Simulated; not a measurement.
# RbAlS2O8, PBE: a self-consistent calculation at fixed positions

Program: an electronic-structure code (development build), plane waves with its own PAW datasets. The cell is a known structure type with other elements put in, then strained and with its atoms displaced. It was generated, and needn't be a real material.

## Input

Lengths are in Å, energies in eV and positions fractional. Keys for the starting density, mixing and convergence are left out.

```yaml
crystal:
  lattice:
    - [4.618362, 0.009008, 0.012617]
    - [-2.30138, 4.0195, -0.012769]
    - [0.021341, -0.012619, 7.883211]
  atoms:
    - { symbol: Rb, position: [0.983859, 0.982127, 0.005644] }
    - { symbol: Al, position: [0.995722, 0.996246, 0.50025] }
    - { symbol: S, position: [0.343246, 0.672776, 0.222754] }
    - { symbol: S, position: [0.670993, 0.338895, 0.772907] }
    - { symbol: O, position: [0.329637, 0.661872, 0.013055] }
    - { symbol: O, position: [0.669767, 0.346773, 0.986126] }
    - { symbol: O, position: [0.327624, 0.340921, 0.313058] }
    - { symbol: O, position: [0.652029, 0.98322, 0.317138] }
    - { symbol: O, position: [0.027197, 0.679738, 0.317474] }
    - { symbol: O, position: [0.332608, 0.326694, 0.681464] }
    - { symbol: O, position: [0.98508, 0.637783, 0.676088] }
    - { symbol: O, position: [0.666585, 0.018361, 0.673133] }
kpoints:
  mp_grid: { grid: [5, 5, 3], shift: [0.0, 0.0, 0.0] }
magnetization:
  spin_polarized: false
scf:
  occupations: { method: fermi_dirac }
  lower_state_search: "off"
hamiltonian:
  pseudopotentials: { kind: paw }
  xc: pbe
basis:
  ecutwfc: 420
```

## Result

- Free energy: -10142.3038 eV per cell, -845.1920 eV per atom (its zero depends on the PAW datasets)
- Energy extrapolated to zero smearing: -10142.3038 eV per cell
- Valence electrons: 72
- k-points at the start of the run: 38
- Spin: not polarised

Electrons near each atom are the smooth valence density's integral over a sphere (radii in Å: Rb 1.40, Al 1.40, S 1.32, O 0.95). The spheres may overlap, only waves up to 11 Å⁻¹ are summed, and the values aren't ionic charges.

| Atom | Electrons |
|---|---|
| Rb 1 | 7.62 |
| Al 2 | 1.99 |
| S 3 | 7.41 |
| S 4 | 7.18 |
| O 5 | 5.64 |
| O 6 | 5.60 |
| O 7 | 5.69 |
| O 8 | 5.74 |
| O 9 | 5.72 |
| O 10 | 5.66 |
| O 11 | 5.73 |
| O 12 | 5.70 |

Long-wave Fourier components of the smooth valence density, as its integral over the cell times exp(-iG·r), in electrons:

| h k l | d, Å | Re | Im |
|---|---|---|---|
| 0 0 1 | 7.883 | 4.13 | -0.57 |
| 0 1 0 | 4.024 | -2.83 | 0.54 |
| 1 0 0 | 4.012 | -2.10 | -0.04 |
| 1 -1 0 | 3.999 | -2.64 | 0.27 |
| 0 0 2 | 3.942 | -9.43 | -1.39 |
| 0 1 -1 | 3.589 | -8.71 | 1.83 |
| 1 0 1 | 3.580 | -7.57 | 0.70 |
| 0 1 1 | 3.579 | 6.17 | -0.30 |
| 1 -1 1 | 3.575 | 6.92 | -0.93 |
| 1 0 -1 | 3.571 | 6.35 | 0.14 |
| 1 -1 -1 | 3.557 | -6.14 | 0.30 |
| 0 1 -2 | 2.820 | 0.83 | 0.93 |
| 1 0 2 | 2.816 | 1.03 | 0.79 |
| 1 -1 2 | 2.816 | 3.87 | -0.06 |

This state isn't known to be the ground state.
